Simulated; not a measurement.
# Si2Sr2, PBE: a self-consistent calculation at fixed positions

Program: an electronic-structure code (development build), plane waves with its own PAW datasets. The cell is a known structure type with other elements put in, at an estimated volume. It was generated, and needn't be a real material.

## Input

Lengths are in Å, energies in eV and positions fractional. Keys for the starting density, mixing and convergence are left out.

```yaml
crystal:
  lattice:
    - [-4.105277, 0.0, 0.0]
    - [0.0, -4.819238, 0.0]
    - [0.0, 2.409619, 5.667067]
  atoms:
    - { symbol: Si, position: [0.75, 0.07, 0.14] }
    - { symbol: Si, position: [0.25, 0.93, 0.86] }
    - { symbol: Sr, position: [0.75, 0.36, 0.72] }
    - { symbol: Sr, position: [0.25, 0.64, 0.28] }
kpoints:
  mp_grid: { grid: [5, 4, 3], shift: [0.0, 0.0, 0.5] }
magnetization:
  spin_polarized: false
scf:
  occupations: { method: fermi_dirac }
  lower_state_search: "off"
hamiltonian:
  pseudopotentials: { kind: paw }
  xc: pbe
basis:
  ecutwfc: 420
```

## Result

- Free energy: -8361.9211 eV per cell, -2090.4803 eV per atom (its zero depends on the PAW datasets)
- Energy extrapolated to zero smearing: -8361.8987 eV per cell
- Valence electrons: 28
- k-points at the start of the run: 21
- Spin: not polarised

Electrons near each atom are the smooth valence density's integral over a sphere (radii in Å: Si 1.40, Sr 1.40). The spheres may overlap, only waves up to 11 Å⁻¹ are summed, and the values aren't ionic charges.

| Atom | Electrons |
|---|---|
| Si 1 | 3.18 |
| Si 2 | 3.18 |
| Sr 3 | 8.06 |
| Sr 4 | 8.06 |

Long-wave Fourier components of the smooth valence density, as its integral over the cell times exp(-iG·r), in electrons:

| h k l | d, Å | Re | Im |
|---|---|---|---|
| 0 0 1 | 5.667 | 0.88 | 0.00 |
| 0 1 0 | 4.435 | -4.33 | 0.00 |
| 0 1 -1 | 4.435 | -4.33 | 0.00 |
| 1 0 1 | 3.325 | -7.78 | 0.00 |
| 1 0 -1 | 3.325 | 7.78 | 0.00 |
| 1 1 0 | 3.013 | 8.15 | 0.00 |
| 1 1 -1 | 3.013 | -8.15 | 0.00 |
| 1 -1 0 | 3.013 | -8.15 | 0.00 |
| 1 -1 1 | 3.013 | 8.15 | 0.00 |
| 0 1 1 | 2.973 | 8.49 | 0.00 |
| 0 1 -2 | 2.973 | 8.49 | 0.00 |
| 0 0 2 | 2.833 | -8.58 | 0.00 |
| 0 2 -1 | 2.410 | 7.31 | 0.00 |
| 1 1 1 | 2.408 | 3.93 | 0.00 |

This state isn't known to be the ground state.
